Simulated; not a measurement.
# OsOI, r2SCAN0: a self-consistent calculation at fixed positions

Program: an electronic-structure code (development build), plane waves with its own PAW datasets. The system is an isolated atom, molecule or cluster in a periodic box.

## Input

Lengths are in Å, energies in eV and positions fractional. Keys for the starting density, mixing and convergence are left out.

```yaml
crystal:
  lattice:
    - [12.670652, 0.0, 0.0]
    - [0.0, 12.670652, 0.0]
    - [0.0, 0.0, 12.670652]
  atoms:
    - { symbol: Os, position: [0.5, 0.5, 0.5], spin: 2 }
    - { symbol: O, position: [0.5, 0.5, 0.646973609] }
    - { symbol: I, position: [0.5, 0.5, 0.290060368] }
kpoints:
  mp_grid: { grid: [1, 1, 1], shift: [0, 0, 0] }
magnetization:
  spin_polarized: true
scf:
  occupations: { method: fermi_dirac, width: 0.0832 }
hamiltonian:
  pseudopotentials: { kind: paw }
  xc: r2scan0
total_charge: -1
basis:
  ecutwfc: 500
```

## Result

- Free energy: -19487.3873 eV per cell, -6495.7958 eV per atom (its zero depends on the PAW datasets)
- Energy extrapolated to zero smearing: -19487.3873 eV per cell
- Valence electrons: 40
- k-points at the start of the run: 1
- Spin: collinear
- Total spin moment of the cell: about 4.0 μB

Electrons near each atom are the smooth valence density's integral over a sphere (radii in Å: Os 1.40, O 0.95, I 1.40). The spheres may overlap, only waves up to 11 Å⁻¹ are summed, and the values aren't ionic charges. The spin moments are the program's own, from other spheres that don't overlap.

| Atom | Electrons | Spin moment, μB |
|---|---|---|
| Os 1 | 14.53 | 1.71 |
| O 2 | 5.57 | 0.55 |
| I 3 | 15.15 | 0.04 |

Long-wave Fourier components of the smooth valence density, as its integral over the cell times exp(-iG·r), in electrons:

| h k l | d, Å | Re | Im |
|---|---|---|---|
| 0 0 1 | 12.671 | -23.4 | -11.2 |
| 0 1 0 | 12.671 | -38.5 | 0.00 |
| 1 0 0 | 12.671 | -38.5 | 0.00 |
| 0 1 1 | 8.960 | 22.5 | 10.7 |
| 0 1 -1 | 8.960 | 22.5 | -10.7 |
| 1 0 1 | 8.960 | 22.5 | 10.7 |
| 1 0 -1 | 8.960 | 22.5 | -10.7 |
| 1 1 0 | 8.960 | 37.2 | 0.00 |
| 1 -1 0 | 8.960 | 37.2 | 0.00 |
| 1 1 1 | 7.315 | -21.8 | -10.2 |
| 1 1 -1 | 7.315 | -21.8 | 10.2 |
| 1 -1 1 | 7.315 | -21.8 | -10.2 |
| 1 -1 -1 | 7.315 | -21.8 | 10.2 |
| 0 0 2 | 6.335 | -1.20 | 1.56 |

A later search on this cell and these settings reached a state 14 meV per atom lower, so the state above isn't the ground state.
